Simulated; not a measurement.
# PtSc, r2SCAN: a self-consistent calculation at fixed positions

Program: an electronic-structure code (development build), plane waves with its own PAW datasets. The cell is a known structure type with other elements put in, at an estimated volume. It was generated, and needn't be a real material.

## Input

Lengths are in Å, energies in eV and positions fractional. Keys for the starting density, mixing and convergence are left out.

```yaml
crystal:
  lattice:
    - [3.294487, 0.0, 0.0]
    - [0.0, 3.294487, 0.0]
    - [0.0, 0.0, 3.294487]
  atoms:
    - { symbol: Pt, position: [0.0, 0.0, 0.0] }
    - { symbol: Sc, position: [0.5, 0.5, 0.5] }
kpoints:
  mp_grid: { grid: [6, 6, 6], shift: [0.5, 0.5, 0.5] }
magnetization:
  spin_polarized: false
scf:
  occupations: { method: fermi_dirac, width: 0.036 }
  lower_state_search: "off"
hamiltonian:
  pseudopotentials: { kind: paw }
  xc: r2scan
basis:
  ecutwfc: 500
```

## Result

- Free energy: -14679.8924 eV per cell, -7339.9462 eV per atom (its zero depends on the PAW datasets)
- Energy extrapolated to zero smearing: -14679.8859 eV per cell
- Valence electrons: 29
- k-points at the start of the run: 10
- Spin: not polarised

Electrons near each atom are the smooth valence density's integral over a sphere (radii in Å: Pt 1.40, Sc 1.40). The spheres may overlap, only waves up to 11 Å⁻¹ are summed, and the values aren't ionic charges.

| Atom | Electrons |
|---|---|
| Pt 1 | 17.08 |
| Sc 2 | 9.59 |

Long-wave Fourier components of the smooth valence density, as its integral over the cell times exp(-iG·r), in electrons:

| h k l | d, Å | Re | Im |
|---|---|---|---|
| 0 0 1 | 3.295 | 5.07 | 0.00 |
| 0 1 0 | 3.295 | 5.07 | 0.00 |
| 1 0 0 | 3.295 | 5.07 | 0.00 |
| 0 1 1 | 2.330 | 13.0 | 0.00 |
| 0 1 -1 | 2.330 | 13.0 | 0.00 |
| 1 0 1 | 2.330 | 13.0 | 0.00 |
| 1 0 -1 | 2.330 | 13.0 | 0.00 |
| 1 1 0 | 2.330 | 13.0 | 0.00 |
| 1 -1 0 | 2.330 | 13.0 | 0.00 |
| 1 1 1 | 1.902 | 1.94 | 0.00 |
| 1 1 -1 | 1.902 | 1.94 | 0.00 |
| 1 -1 1 | 1.902 | 1.94 | 0.00 |
| 1 -1 -1 | 1.902 | 1.94 | 0.00 |
| 0 0 2 | 1.647 | 7.16 | 0.00 |

This state isn't known to be the ground state.
